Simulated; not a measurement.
# Sb2Be3Na2, a composed functional: a self-consistent calculation at fixed positions

Program: an electronic-structure code (development build), plane waves with its own PAW datasets. The cell is a crystal's, with a point defect. It was generated, and needn't be a real material.

## Input

Lengths are in Å, energies in eV and positions fractional. Keys for the starting density, mixing and convergence are left out.

```yaml
crystal:
  lattice:
    - [4.272155, -0.029827, -0.046971]
    - [-2.161909, 3.701183, 0.076937]
    - [-0.10564, 0.13881, 9.539532]
  atoms:
    - { symbol: Sb, position: [0.386936, 0.713761, 0.236441] }
    - { symbol: Sb, position: [0.678248, 0.306833, 0.768681] }
    - { symbol: Be, position: [0.349452, 0.649593, 0.75621] }
    - { symbol: Be, position: [0.619875, 0.304911, 0.242615] }
    - { symbol: Na, position: [0.972249, 0.007581, 0.006085] }
    - { symbol: Na, position: [0.069423, 0.00892, 0.502527] }
    - { symbol: Be, position: [0.943205, 0.141035, 0.275865] }
kpoints:
  mp_grid: { grid: [5, 5, 2], shift: [0.0, 0.5, 0.0] }
magnetization:
  spin_polarized: false
scf:
  occupations: { method: methfessel_paxton, width: 0.0146 }
  lower_state_search: "off"
hamiltonian:
  pseudopotentials: { kind: paw }
  xc: { exchange: slater, correlation: lda }
basis:
  ecutwfc: 420
```

## Result

- Free energy: -15866.7017 eV per cell, -2266.6717 eV per atom (its zero depends on the PAW datasets)
- Energy extrapolated to zero smearing: -15866.7017 eV per cell
- Valence electrons: 54
- k-points at the start of the run: 26
- Spin: not polarised

Electrons near each atom are the smooth valence density's integral over a sphere (radii in Å: Sb 1.40, Be 1.31, Na 1.40). The spheres may overlap, only waves up to 11 Å⁻¹ are summed, and the values aren't ionic charges.

| Atom | Electrons |
|---|---|
| Sb 1 | 13.50 |
| Sb 2 | 13.26 |
| Be 3 | 1.69 |
| Be 4 | 2.13 |
| Na 5 | 8.29 |
| Na 6 | 8.28 |
| Be 7 | 2.40 |

Long-wave Fourier components of the smooth valence density, as its integral over the cell times exp(-iG·r), in electrons:

| h k l | d, Å | Re | Im |
|---|---|---|---|
| 0 0 1 | 9.535 | 2.72 | -2.00 |
| 0 0 2 | 4.767 | -11.7 | 0.34 |
| 1 -1 0 | 3.717 | 1.18 | 1.47 |
| 0 1 0 | 3.685 | 8.15 | -1.39 |
| 1 0 0 | 3.674 | 0.93 | 1.17 |
| 1 -1 -1 | 3.503 | -16.5 | 6.51 |
| 0 1 1 | 3.471 | 16.2 | -2.20 |
| 1 0 -1 | 3.433 | 13.0 | 2.24 |
| 1 -1 1 | 3.425 | 14.4 | 1.41 |
| 1 0 1 | 3.423 | -14.5 | 6.96 |
| 0 1 -1 | 3.404 | -17.4 | 1.98 |
| 0 0 3 | 3.178 | -5.41 | 0.47 |
| 1 -1 -2 | 2.980 | 20.2 | -1.67 |
| 0 1 2 | 2.957 | 21.6 | -1.57 |

This state isn't known to be the ground state.
